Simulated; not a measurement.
# Ir2Sn3Ge, PBE: a self-consistent calculation at fixed positions

Program: an electronic-structure code (development build), plane waves with its own PAW datasets. The cell is a crystal's, with a point defect. It was generated, and needn't be a real material.

## Input

Lengths are in Å, energies in eV and positions fractional. Keys for the starting density, mixing and convergence are left out.

```yaml
crystal:
  lattice:
    - [-3.085943, -0.015877, 3.1607]
    - [3.126983, -0.032886, 3.20174]
    - [-0.017009, 6.295878, -0.048763]
  atoms:
    - { symbol: Ir, position: [0.008435, 0.997657, 0.996734] }
    - { symbol: Ir, position: [0.487822, 0.500116, 0.490286] }
    - { symbol: Sn, position: [0.988835, 0.509261, 0.248644] }
    - { symbol: Sn, position: [0.492199, 0.99263, 0.743654] }
    - { symbol: Ge, position: [0.995892, 0.489668, 0.76065] }
    - { symbol: Sn, position: [0.49487, 0.000619, 0.251637] }
kpoints:
  mp_grid: { grid: [4, 4, 3], shift: [0.5, 0.5, 0.0] }
magnetization:
  spin_polarized: false
scf:
  occupations: { method: fermi_dirac, width: 0.1135 }
  lower_state_search: "off"
hamiltonian:
  pseudopotentials: { kind: paw }
  xc: pbe
basis:
  ecutwfc: 420
```

## Result

- Free energy: -46239.5021 eV per cell, -7706.5837 eV per atom (its zero depends on the PAW datasets)
- Energy extrapolated to zero smearing: -46239.4440 eV per cell
- Valence electrons: 90
- k-points at the start of the run: 24
- Spin: not polarised

Electrons near each atom are the smooth valence density's integral over a sphere (radii in Å: Ir 1.40, Sn 1.40, Ge 1.40). The spheres may overlap, only waves up to 11 Å⁻¹ are summed, and the values aren't ionic charges.

| Atom | Electrons |
|---|---|
| Ir 1 | 16.13 |
| Ir 2 | 16.12 |
| Sn 3 | 12.41 |
| Sn 4 | 12.37 |
| Ge 5 | 12.83 |
| Sn 6 | 12.43 |

Long-wave Fourier components of the smooth valence density, as its integral over the cell times exp(-iG·r), in electrons:

| h k l | d, Å | Re | Im |
|---|---|---|---|
| 0 0 1 | 6.295 | 0.36 | -0.11 |
| 0 1 0 | 4.474 | -0.91 | 0.53 |
| 1 0 0 | 4.416 | 0.95 | -1.54 |
| 0 1 -1 | 3.672 | 21.7 | 0.31 |
| 1 0 -1 | 3.627 | 24.2 | -1.88 |
| 0 1 1 | 3.622 | 23.0 | -0.13 |
| 1 0 1 | 3.604 | 25.1 | 2.50 |
| 1 1 0 | 3.181 | -14.4 | -1.67 |
| 0 0 2 | 3.148 | -14.4 | 2.38 |
| 1 -1 0 | 3.106 | -14.3 | -0.92 |
| 1 1 -1 | 2.857 | -1.59 | 0.75 |
| 1 1 1 | 2.822 | 1.05 | -2.98 |
| 1 -1 1 | 2.792 | -1.81 | -3.36 |
| 1 -1 -1 | 2.780 | 1.25 | 0.69 |

This state isn't known to be the ground state.
